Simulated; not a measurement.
# B6Cr2Nd, a composed functional: a self-consistent calculation at fixed positions

Program: an electronic-structure code (development build), plane waves with its own PAW datasets. The cell is a known structure type with other elements put in, then strained and with its atoms displaced. It was generated, and needn't be a real material.

## Input

Lengths are in Å, energies in eV and positions fractional. Keys for the starting density, mixing and convergence are left out.

```yaml
crystal:
  lattice:
    - [-1.583483, 3.153624, 3.949337]
    - [3.057262, -0.020105, -0.025578]
    - [1.541522, 3.314759, -4.092159]
  atoms:
    - { symbol: B, position: [0.545757, 0.2686, 0.931111] }
    - { symbol: B, position: [0.063365, 0.291227, 0.463786] }
    - { symbol: B, position: [0.441286, 0.708257, 0.050434] }
    - { symbol: B, position: [0.919472, 0.731625, 0.535711] }
    - { symbol: Cr, position: [0.361589, 0.828592, 0.691166] }
    - { symbol: Cr, position: [0.655688, 0.166866, 0.355995] }
    - { symbol: Nd, position: [0.001945, 0.985591, 0.014184] }
    - { symbol: B, position: [0.656606, 0.50413, 0.657158] }
    - { symbol: B, position: [0.335834, 0.510169, 0.346096] }
kpoints:
  mp_grid: { grid: [4, 6, 4], shift: [0.5, 0.0, 0.5] }
magnetization:
  spin_polarized: false
scf:
  occupations: { method: fermi_dirac }
  lower_state_search: standard
hamiltonian:
  pseudopotentials: { kind: paw }
  xc: { exchange: r2scan, correlation: pbe }
basis:
  ecutwfc: 500
```

## Result

- Free energy: -15049.6995 eV per cell, -1672.1888 eV per atom (its zero depends on the PAW datasets)
- Energy extrapolated to zero smearing: -15049.5601 eV per cell
- Valence electrons: 60
- k-points at the start of the run: 48
- Spin: not polarised

Electrons near each atom are the smooth valence density's integral over a sphere (radii in Å: B 1.15, Cr 1.40, Nd 1.40). The spheres may overlap, only waves up to 11 Å⁻¹ are summed, and the values aren't ionic charges.

| Atom | Electrons |
|---|---|
| B 1 | 3.68 |
| B 2 | 3.61 |
| B 3 | 3.67 |
| B 4 | 3.66 |
| Cr 5 | 14.61 |
| Cr 6 | 14.45 |
| Nd 7 | 11.81 |
| B 8 | 3.65 |
| B 9 | 3.43 |

Long-wave Fourier components of the smooth valence density, as its integral over the cell times exp(-iG·r), in electrons:

| h k l | d, Å | Re | Im |
|---|---|---|---|
| 0 0 1 | 5.144 | -4.13 | 1.11 |
| 1 0 0 | 4.923 | -6.68 | 0.65 |
| 1 0 -1 | 4.005 | -2.02 | -0.10 |
| 1 0 1 | 3.232 | 18.7 | -5.27 |
| 1 -1 -1 | 2.872 | 11.9 | 0.56 |
| 0 1 0 | 2.840 | 11.2 | 0.80 |
| 1 -1 0 | 2.778 | -10.3 | 0.79 |
| 0 1 1 | 2.749 | -10.1 | 2.38 |
| 0 0 2 | 2.572 | -0.35 | 1.87 |
| 1 0 -2 | 2.507 | 19.7 | 4.85 |
| 2 0 0 | 2.462 | 2.29 | 0.63 |
| 2 0 -1 | 2.429 | 19.3 | 0.77 |
| 1 -1 -2 | 2.304 | 10.8 | 2.14 |
| 0 1 -1 | 2.286 | 12.5 | 1.94 |

This state isn't known to be the ground state.
